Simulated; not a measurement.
# Er4S4, r2SCAN: a self-consistent calculation at fixed positions

Program: an electronic-structure code (development build), plane waves with its own PAW datasets. The cell is strained, with displaced atoms. It was generated, and needn't be a real material.

## Input

Lengths are in Å, energies in eV and positions fractional. Keys for the starting density, mixing and convergence are left out.

```yaml
crystal:
  lattice:
    - [-2.674212, 0.005503, 2.778625]
    - [2.599591, -5.394769, 2.692999]
    - [2.714109, 5.520293, 2.829528]
  atoms:
    - { symbol: Er, position: [0.984729, 0.010244, 0.005306] }
    - { symbol: Er, position: [0.002639, 0.486987, 0.451917] }
    - { symbol: Er, position: [0.56207, 0.97383, 0.468354] }
    - { symbol: Er, position: [0.473682, 0.512213, 0.018451] }
    - { symbol: S, position: [0.008956, 0.236704, 0.755641] }
    - { symbol: S, position: [0.015076, 0.744497, 0.251105] }
    - { symbol: S, position: [0.500999, 0.230644, 0.308974] }
    - { symbol: S, position: [0.503218, 0.732439, 0.721249] }
kpoints:
  mp_grid: { grid: [5, 3, 3], shift: [0.0, 0.0, 0.5] }
magnetization:
  spin_polarized: false
scf:
  occupations: { method: fermi_dirac }
  lower_state_search: standard
hamiltonian:
  pseudopotentials: { kind: paw }
  xc: r2scan
basis:
  ecutwfc: 500
```

## Result

- Free energy: -52026.9732 eV per cell, -6503.3717 eV per atom (its zero depends on the PAW datasets)
- Energy extrapolated to zero smearing: -52026.2794 eV per cell
- Valence electrons: 112
- k-points at the start of the run: 23
- Spin: not polarised

Electrons near each atom are the smooth valence density's integral over a sphere (radii in Å: Er 1.40, S 1.32). The spheres may overlap, only waves up to 11 Å⁻¹ are summed, and the values aren't ionic charges.

| Atom | Electrons |
|---|---|
| Er 1 | 20.07 |
| Er 2 | 20.26 |
| Er 3 | 20.38 |
| Er 4 | 20.12 |
| S 5 | 5.48 |
| S 6 | 5.79 |
| S 7 | 5.77 |
| S 8 | 5.49 |

Long-wave Fourier components of the smooth valence density, as the integral over the cell of the density times exp(-iG·r), in electrons:

| h k l | d, Å | Re | Im |
|---|---|---|---|
| 0 0 1 | 6.365 | -1.53 | -12.4 |
| 0 1 0 | 6.173 | 0.12 | 1.87 |
| 0 1 -1 | 5.455 | -1.01 | -3.68 |
| 1 0 0 | 3.854 | 1.39 | 4.49 |
| 0 1 1 | 3.828 | 0.37 | 2.01 |
| 1 0 1 | 3.346 | 2.06 | -7.35 |
| 0 1 -2 | 3.327 | -1.76 | 0.75 |
| 1 1 0 | 3.314 | 0.53 | 4.32 |
| 1 0 -1 | 3.249 | 0.62 | -5.89 |
| 0 2 -1 | 3.244 | 1.48 | -1.39 |
| 1 -1 0 | 3.226 | 1.74 | 15.7 |
| 0 0 2 | 3.182 | 45.2 | 11.2 |
| 1 -1 1 | 3.150 | 47.4 | 3.84 |
| 1 1 -1 | 3.145 | 46.7 | -6.88 |

This state isn't known to be the ground state. Spin polarisation was switched off, and a magnetic state may lie much lower.
